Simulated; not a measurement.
# CdCrF12MgPd, a composed functional: a self-consistent calculation at fixed positions

Program: an electronic-structure code (development build), plane waves with its own PAW datasets. The cell is a stack of two films. It was generated, and needn't be a real material.

## Input

Lengths are in Å, energies in eV and positions fractional. Keys for the starting density, mixing and convergence are left out.

```yaml
crystal:
  lattice:
    - [5.167426, -0.014371, 0.018951]
    - [2.571264, 4.500623, 0.022365]
    - [0.037154, 0.029181, 10.458382]
  atoms:
    - { symbol: Cd, position: [0.881471, 0.871975, 0.292624] }
    - { symbol: Cr, position: [0.522791, 0.578527, 0.037151] }
    - { symbol: F, position: [0.516214, 0.874762, 0.422248] }
    - { symbol: F, position: [0.171961, 0.517518, 0.423773] }
    - { symbol: F, position: [0.856505, 0.240051, 0.441178] }
    - { symbol: F, position: [0.220556, 0.826103, 0.157058] }
    - { symbol: F, position: [0.503575, 0.236205, 0.142934] }
    - { symbol: F, position: [0.82664, 0.542298, 0.179849] }
    - { symbol: F, position: [0.712847, 0.122693, 0.909034] }
    - { symbol: F, position: [0.357172, 0.756529, 0.91092] }
    - { symbol: F, position: [0.056833, 0.384648, 0.918204] }
    - { symbol: F, position: [0.364814, 0.053994, 0.661459] }
    - { symbol: F, position: [0.7127, 0.464948, 0.682594] }
    - { symbol: F, position: [0.024438, 0.75736, 0.660738] }
    - { symbol: Mg, position: [0.049758, 0.068201, 0.807529] }
    - { symbol: Pd, position: [0.703032, 0.750456, 0.563361] }
kpoints:
  mp_grid: { grid: [4, 4, 2], shift: [0.5, 0.0, 0.5] }
magnetization:
  spin_polarized: false
scf:
  occupations: { method: fermi_dirac, width: 0.0272 }
  lower_state_search: "off"
hamiltonian:
  pseudopotentials: { kind: paw }
  xc: { exchange: r2scan, correlation: pbesol }
basis:
  ecutwfc: 500
```

## Result

- Free energy: -30313.6929 eV per cell, -1894.6058 eV per atom (its zero depends on the PAW datasets)
- Energy extrapolated to zero smearing: -30313.6768 eV per cell
- Valence electrons: 146
- k-points at the start of the run: 16
- Spin: not polarised

Electrons near each atom are the smooth valence density's integral over a sphere (radii in Å: Cd 1.40, Cr 1.40, F 0.96, Mg 1.40, Pd 1.40). The spheres may overlap, only waves up to 11 Å⁻¹ are summed, and the values aren't ionic charges.

| Atom | Electrons |
|---|---|
| Cd 1 | 18.48 |
| Cr 2 | 14.03 |
| F 3 | 6.81 |
| F 4 | 6.62 |
| F 5 | 6.59 |
| F 6 | 6.71 |
| F 7 | 6.62 |
| F 8 | 6.65 |
| F 9 | 6.70 |
| F 10 | 6.86 |
| F 11 | 6.68 |
| F 12 | 6.69 |
| F 13 | 6.68 |
| F 14 | 6.68 |
| Mg 15 | 9.32 |
| Pd 16 | 17.81 |

Long-wave Fourier components of the smooth valence density, as its integral over the cell times exp(-iG·r), in electrons:

| h k l | d, Å | Re | Im |
|---|---|---|---|
| 0 0 1 | 10.458 | -4.72 | -3.54 |
| 0 0 2 | 5.229 | 2.96 | -3.01 |
| 0 1 0 | 4.508 | 4.82 | 27.5 |
| 1 0 0 | 4.494 | 4.49 | 22.6 |
| 1 1 0 | 4.472 | 1.41 | -4.95 |
| 0 1 1 | 4.148 | 0.48 | -12.8 |
| 1 0 1 | 4.134 | -2.73 | -17.1 |
| 0 1 -1 | 4.131 | -19.8 | -16.1 |
| 1 1 1 | 4.126 | 49.1 | -7.33 |
| 1 0 -1 | 4.124 | -16.5 | -14.3 |
| 1 1 -1 | 4.099 | 5.69 | -4.97 |
| 0 0 3 | 3.486 | 1.95 | 9.97 |
| 0 1 2 | 3.424 | -6.31 | 13.5 |
| 1 1 2 | 3.414 | -13.2 | -5.81 |

This state isn't known to be the ground state.
